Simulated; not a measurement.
# HSiGaEu, PBE: a self-consistent calculation at fixed positions

Program: an electronic-structure code (development build), plane waves with its own PAW datasets. The cell is a known structure type with other elements put in, then strained and with its atoms displaced. It was generated, and needn't be a real material.

## Input

Lengths are in Å, energies in eV and positions fractional. Keys for the starting density, mixing and convergence are left out.

```yaml
crystal:
  lattice:
    - [4.280603, -0.045187, 0.038491]
    - [-2.179435, 3.575546, -0.099195]
    - [0.044811, -0.107475, 4.967335]
  atoms:
    - { symbol: H, position: [0.653092, 0.332171, 0.942146] }
    - { symbol: Si, position: [0.329043, 0.666034, 0.42952] }
    - { symbol: Ga, position: [0.675529, 0.317875, 0.548355] }
    - { symbol: Eu, position: [0.987751, 0.989688, 0.99364] }
kpoints:
  mp_grid: { grid: [5, 5, 4], shift: [0.5, 0.5, 0.5] }
magnetization:
  spin_polarized: false
scf:
  occupations: { method: fermi_dirac }
  lower_state_search: "off"
hamiltonian:
  pseudopotentials: { kind: paw }
  xc: pbe
basis:
  ecutwfc: 420
```

## Result

- Free energy: -13196.1597 eV per cell, -3299.0399 eV per atom (its zero depends on the PAW datasets)
- Energy extrapolated to zero smearing: -13195.7531 eV per cell
- Valence electrons: 35
- k-points at the start of the run: 50
- Spin: not polarised

Electrons near each atom are the smooth valence density's integral over a sphere (radii in Å: H 0.66, Si 1.40, Ga 1.40, Eu 1.40). The spheres may overlap, only waves up to 11 Å⁻¹ are summed, and the values aren't ionic charges.

| Atom | Electrons |
|---|---|
| H 1 | 0.64 |
| Si 2 | 3.30 |
| Ga 3 | 12.18 |
| Eu 4 | 14.72 |

Long-wave Fourier components of the smooth valence density, as the integral over the cell of the density times exp(-iG·r), in electrons:

| h k l | d, Å | Re | Im |
|---|---|---|---|
| 0 0 1 | 4.963 | 1.19 | 3.05 |
| 1 -1 0 | 3.700 | 3.73 | -6.91 |
| 1 0 0 | 3.631 | 5.34 | 8.90 |
| 0 1 0 | 3.550 | 5.63 | -7.53 |
| 1 -1 1 | 3.021 | 18.1 | 4.28 |
| 0 1 -1 | 2.949 | 10.1 | 7.67 |
| 1 0 -1 | 2.942 | 16.4 | -4.83 |
| 1 0 1 | 2.920 | 10.3 | -6.32 |
| 1 -1 -1 | 2.914 | 12.2 | 6.58 |
| 0 1 1 | 2.829 | 15.5 | 6.35 |
| 0 0 2 | 2.482 | 15.4 | -3.26 |
| 2 -1 0 | 2.140 | 14.3 | -0.83 |
| 1 -1 2 | 2.098 | -0.42 | -1.93 |
| 1 -2 0 | 2.090 | 13.8 | -2.06 |

This state isn't known to be the ground state. Spin polarisation was switched off, and a magnetic state may lie much lower.
